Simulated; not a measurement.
# Ge2As2, PBE: a self-consistent calculation at fixed positions

Program: an electronic-structure code (development build), plane waves with its own PAW datasets. The cell is a crystal's, with a point defect. It was generated, and needn't be a real material.

## Input

Lengths are in Å, energies in eV and positions fractional. Keys for the starting density, mixing and convergence are left out.

```yaml
crystal:
  lattice:
    - [-2.650966, -0.010375, 2.623241]
    - [2.607776, 0.008393, 2.58005]
    - [0.018768, 5.193194, -0.001982]
  atoms:
    - { symbol: Ge, position: [0.993437, 0.996916, 0.993593] }
    - { symbol: As, position: [0.488499, 0.493194, 0.490281] }
    - { symbol: As, position: [0.009826, 0.003948, 0.505766] }
    - { symbol: Ge, position: [0.493058, 0.506047, 0.994919] }
kpoints:
  mp_grid: { grid: [5, 5, 4], shift: [0.5, 0.5, 0.5] }
magnetization:
  spin_polarized: false
scf:
  occupations: { method: fermi_dirac, width: 0.1174 }
  lower_state_search: "off"
hamiltonian:
  pseudopotentials: { kind: paw }
  xc: pbe
basis:
  ecutwfc: 420
```

## Result

- Free energy: -18301.1781 eV per cell, -4575.2945 eV per atom (its zero depends on the PAW datasets)
- Energy extrapolated to zero smearing: -18301.1359 eV per cell
- Valence electrons: 58
- k-points at the start of the run: 50
- Spin: not polarised

Electrons near each atom are the smooth valence density's integral over a sphere (radii in Å: Ge 1.40, As 1.40). The spheres may overlap, only waves up to 11 Å⁻¹ are summed, and the values aren't ionic charges.

| Atom | Electrons |
|---|---|
| Ge 1 | 13.06 |
| As 2 | 14.19 |
| As 3 | 14.18 |
| Ge 4 | 13.06 |

Long-wave Fourier components of the smooth valence density, as its integral over the cell times exp(-iG·r), in electrons:

| h k l | d, Å | Re | Im |
|---|---|---|---|
| 0 0 1 | 5.193 | -1.51 | 0.55 |
| 1 0 0 | 3.729 | 0.01 | -1.54 |
| 0 1 0 | 3.668 | 0.01 | -0.15 |
| 1 0 -1 | 3.037 | 0.00 | 0.27 |
| 1 0 1 | 3.021 | -0.05 | 2.39 |
| 0 1 1 | 3.002 | -0.05 | 2.30 |
| 0 1 -1 | 2.990 | 0.02 | 0.18 |
| 1 -1 0 | 2.629 | 36.0 | 0.85 |
| 1 1 0 | 2.601 | 35.7 | 0.84 |
| 0 0 2 | 2.596 | 35.6 | 1.72 |
| 1 -1 -1 | 2.352 | -0.20 | 0.52 |
| 1 -1 1 | 2.339 | -0.19 | 1.30 |
| 1 1 -1 | 2.326 | -0.17 | -0.08 |
| 1 1 1 | 2.325 | -0.04 | 0.70 |

This state isn't known to be the ground state.
